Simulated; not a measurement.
# Ag4Ta2Se8K2, r2SCAN: a self-consistent calculation at fixed positions

Program: an electronic-structure code (development build), plane waves with its own PAW datasets. The cell matches entry 1509660 of the Crystallography Open Database, at 1.049 times its volume per atom.

## Input

Lengths are in Å, energies in eV and positions fractional. Keys for the starting density, mixing and convergence are left out.

```yaml
crystal:
  lattice:
    - [-7.93693541, 0.0, 0.0]
    - [0.0, -9.65606446, 2.91160525]
    - [0.0, 9.65606446, 2.91160525]
  atoms:
    - { symbol: Ag, position: [0.75, 0.80683, 0.02197] }
    - { symbol: Ag, position: [0.25, 0.02197, 0.80683] }
    - { symbol: Ta, position: [0.75, 0.29605, 0.51631] }
    - { symbol: Ta, position: [0.25, 0.51631, 0.29605] }
    - { symbol: Se, position: [0.75, 0.43802, 0.86278] }
    - { symbol: Se, position: [0.25, 0.86278, 0.43802] }
    - { symbol: K, position: [0.75, 0.83527, 0.46853] }
    - { symbol: K, position: [0.25, 0.46853, 0.83527] }
    - { symbol: Se, position: [0.75, 0.64392, 0.65122] }
    - { symbol: Se, position: [0.25, 0.65122, 0.64392] }
    - { symbol: Ag, position: [0.0, 0.3881, 0.3881] }
    - { symbol: Ag, position: [0.5, 0.3881, 0.3881] }
    - { symbol: Se, position: [0.00584, 0.04716, 0.266] }
    - { symbol: Se, position: [0.99416, 0.266, 0.04716] }
    - { symbol: Se, position: [0.49416, 0.04716, 0.266] }
    - { symbol: Se, position: [0.50584, 0.266, 0.04716] }
kpoints:
  mp_grid: { grid: [3, 3, 3], shift: [0.0, 0.5, 0.5] }
magnetization:
  spin_polarized: false
scf:
  occupations: { method: cold, width: 0.1166 }
  lower_state_search: "off"
hamiltonian:
  pseudopotentials: { kind: paw }
  xc: r2scan
basis:
  ecutwfc: 500
```

## Result

- Free energy: -97225.5882 eV per cell, -6076.5993 eV per atom (its zero depends on the PAW datasets)
- Energy extrapolated to zero smearing: -97225.5882 eV per cell
- Valence electrons: 248
- k-points at the start of the run: 8
- Spin: not polarised

Electrons near each atom are the smooth valence density's integral over a sphere (radii in Å: Ag 1.40, Ta 1.40, Se 1.40, K 1.40). The spheres may overlap, only waves up to 11 Å⁻¹ are summed, and the values aren't ionic charges.

| Atom | Electrons |
|---|---|
| Ag 1 | 18.37 |
| Ag 2 | 18.37 |
| Ta 3 | 11.28 |
| Ta 4 | 11.28 |
| Se 5 | 15.12 |
| Se 6 | 15.12 |
| K 7 | 7.77 |
| K 8 | 7.77 |
| Se 9 | 15.27 |
| Se 10 | 15.27 |
| Ag 11 | 18.37 |
| Ag 12 | 18.37 |
| Se 13 | 15.19 |
| Se 14 | 15.19 |
| Se 15 | 15.19 |
| Se 16 | 15.19 |

Long-wave Fourier components of the smooth valence density, as its integral over the cell times exp(-iG·r), in electrons:

| h k l | d, Å | Re | Im |
|---|---|---|---|
| 0 1 -1 | 9.656 | 52.8 | 0.00 |
| 1 1 -1 | 6.131 | -55.6 | 0.00 |
| 1 -1 1 | 6.131 | 55.6 | 0.00 |
| 0 0 1 | 5.575 | -16.2 | -20.8 |
| 0 1 0 | 5.575 | -16.2 | -20.8 |
| 0 2 -2 | 4.828 | -23.4 | 0.00 |
| 1 0 1 | 4.562 | -2.37 | 16.3 |
| 1 0 -1 | 4.562 | 2.37 | 16.3 |
| 1 1 0 | 4.562 | 2.37 | -16.3 |
| 1 -1 0 | 4.562 | -2.37 | -16.3 |
| 0 1 -2 | 4.319 | -40.1 | 4.22 |
| 0 2 -1 | 4.319 | -40.1 | -4.22 |
| 1 2 -2 | 4.125 | -12.3 | 0.00 |
| 1 -2 2 | 4.125 | 12.3 | 0.00 |

This state isn't known to be the ground state.
